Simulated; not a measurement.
# TeSr, r2SCAN: a self-consistent calculation at fixed positions

Program: an electronic-structure code (development build), plane waves with its own PAW datasets. The cell is a crystal's, with a point defect. It was generated, and needn't be a real material.

## Input

Lengths are in Å, energies in eV and positions fractional. Keys for the starting density, mixing and convergence are left out.

```yaml
crystal:
  lattice:
    - [-0.117304, 3.167265, 3.276935]
    - [2.982174, 0.014199, 3.145432]
    - [3.047374, 3.100963, -0.051001]
  atoms:
    - { symbol: Te, position: [0.05628, 0.126936, 0.805511] }
    - { symbol: Sr, position: [0.509879, 0.537199, 0.438672] }
kpoints:
  mp_grid: { grid: [5, 5, 5], shift: [0.0, 0.0, 0.0] }
magnetization:
  spin_polarized: false
scf:
  occupations: { method: fermi_dirac }
  lower_state_search: "off"
hamiltonian:
  pseudopotentials: { kind: paw }
  xc: r2scan
basis:
  ecutwfc: 500
```

## Result

- Free energy: -10552.9790 eV per cell, -5276.4895 eV per atom (its zero depends on the PAW datasets)
- Energy extrapolated to zero smearing: -10552.9790 eV per cell
- Valence electrons: 26
- k-points at the start of the run: 63
- Spin: not polarised

Electrons near each atom are the smooth valence density's integral over a sphere (radii in Å: Te 1.40, Sr 1.40). The spheres may overlap, only waves up to 11 Å⁻¹ are summed, and the values aren't ionic charges.

| Atom | Electrons |
|---|---|
| Te 1 | 14.42 |
| Sr 2 | 8.18 |

Long-wave Fourier components of the smooth valence density, as its integral over the cell times exp(-iG·r), in electrons:

| h k l | d, Å | Re | Im |
|---|---|---|---|
| 1 0 0 | 3.750 | 4.78 | -3.55 |
| 0 0 1 | 3.647 | -1.50 | 8.28 |
| 1 1 1 | 3.568 | 5.32 | 0.27 |
| 0 1 0 | 3.550 | 2.18 | -6.49 |
| 1 1 0 | 3.232 | 8.91 | -10.7 |
| 1 0 1 | 3.126 | 10.9 | 9.06 |
| 0 1 1 | 3.069 | 13.5 | 4.72 |
| 1 0 -1 | 2.292 | 2.77 | -8.41 |
| 2 1 1 | 2.275 | 9.77 | -1.86 |
| 0 1 -1 | 2.220 | -0.56 | -7.83 |
| 1 -1 0 | 2.208 | 8.93 | 3.38 |
| 1 1 2 | 2.173 | 4.30 | 7.64 |
| 1 2 1 | 2.164 | 7.66 | -4.76 |
| 2 1 0 | 1.983 | -1.79 | -4.98 |

This state isn't known to be the ground state.
